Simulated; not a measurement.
# Hg4Pt2Tl, PBE with spin-orbit coupling: a self-consistent calculation at fixed positions

Program: an electronic-structure code (development build), plane waves with its own PAW datasets. The cell is a crystal's, with a point defect. It was generated, and needn't be a real material.

## Input

Lengths are in Å, energies in eV and positions fractional. Keys for the starting density, mixing and convergence are left out.

```yaml
crystal:
  lattice:
    - [4.888271, 0.013162, 0.006876]
    - [0.013162, 4.948354, 0.001001]
    - [0.008546, 0.001244, 6.142]
  atoms:
    - { symbol: Hg, position: [0.991442, 0.486756, 0.291871] }
    - { symbol: Hg, position: [0.996213, 0.486089, 0.750989] }
    - { symbol: Hg, position: [0.459821, 0.034742, 0.244868] }
    - { symbol: Hg, position: [0.532286, 0.016879, 0.721036] }
    - { symbol: Pt, position: [0.993136, 0.999174, 0.998899] }
    - { symbol: Pt, position: [0.983356, 0.03124, 0.461897] }
    - { symbol: Tl, position: [0.521674, 0.467559, 0.062673] }
kpoints:
  mp_grid: { grid: [4, 4, 3], shift: [0.0, 0.0, 0.0] }
magnetization:
  noncollinear: true
  spin_orbit: true
scf:
  occupations: { method: fermi_dirac }
hamiltonian:
  pseudopotentials: { kind: paw_fr }
  xc: pbe
basis:
  ecutwfc: 420
```

## Result

- Free energy: -92009.0001 eV per cell, -13144.1429 eV per atom (its zero depends on the PAW datasets)
- Energy extrapolated to zero smearing: -92008.9521 eV per cell
- Valence electrons: 129
- k-points at the start of the run: 26
- Spin: spinor wavefunctions, with every site's spin moment under 0.01 μB

Electrons near each atom are the smooth valence density's integral over a sphere (radii in Å: Hg 1.40, Pt 1.40, Tl 1.40). The spheres may overlap, only waves up to 11 Å⁻¹ are summed, and the values aren't ionic charges.

| Atom | Electrons |
|---|---|
| Hg 1 | 18.78 |
| Hg 2 | 18.58 |
| Hg 3 | 18.83 |
| Hg 4 | 18.58 |
| Pt 5 | 16.82 |
| Pt 6 | 16.99 |
| Tl 7 | 11.54 |

Long-wave Fourier components of the smooth valence density, as its integral over the cell times exp(-iG·r), in electrons:

| h k l | d, Å | Re | Im |
|---|---|---|---|
| 0 0 1 | 6.142 | 3.42 | -7.49 |
| 0 1 0 | 4.948 | 19.2 | -13.0 |
| 1 0 0 | 4.888 | 20.4 | 4.00 |
| 0 1 1 | 3.854 | -8.46 | 1.28 |
| 0 1 -1 | 3.853 | -2.78 | 1.64 |
| 1 0 1 | 3.830 | -14.4 | 0.31 |
| 1 0 -1 | 3.820 | -3.58 | -1.42 |
| 1 1 0 | 3.487 | -22.5 | 0.32 |
| 1 -1 0 | 3.468 | -22.6 | -2.22 |
| 0 0 2 | 3.071 | -22.3 | 1.46 |
| 1 1 1 | 3.035 | 7.20 | -3.22 |
| 1 1 -1 | 3.029 | 16.2 | 6.58 |
| 1 -1 1 | 3.022 | 4.47 | -11.8 |
| 1 -1 -1 | 3.018 | 19.3 | 1.10 |

This state isn't known to be the ground state.
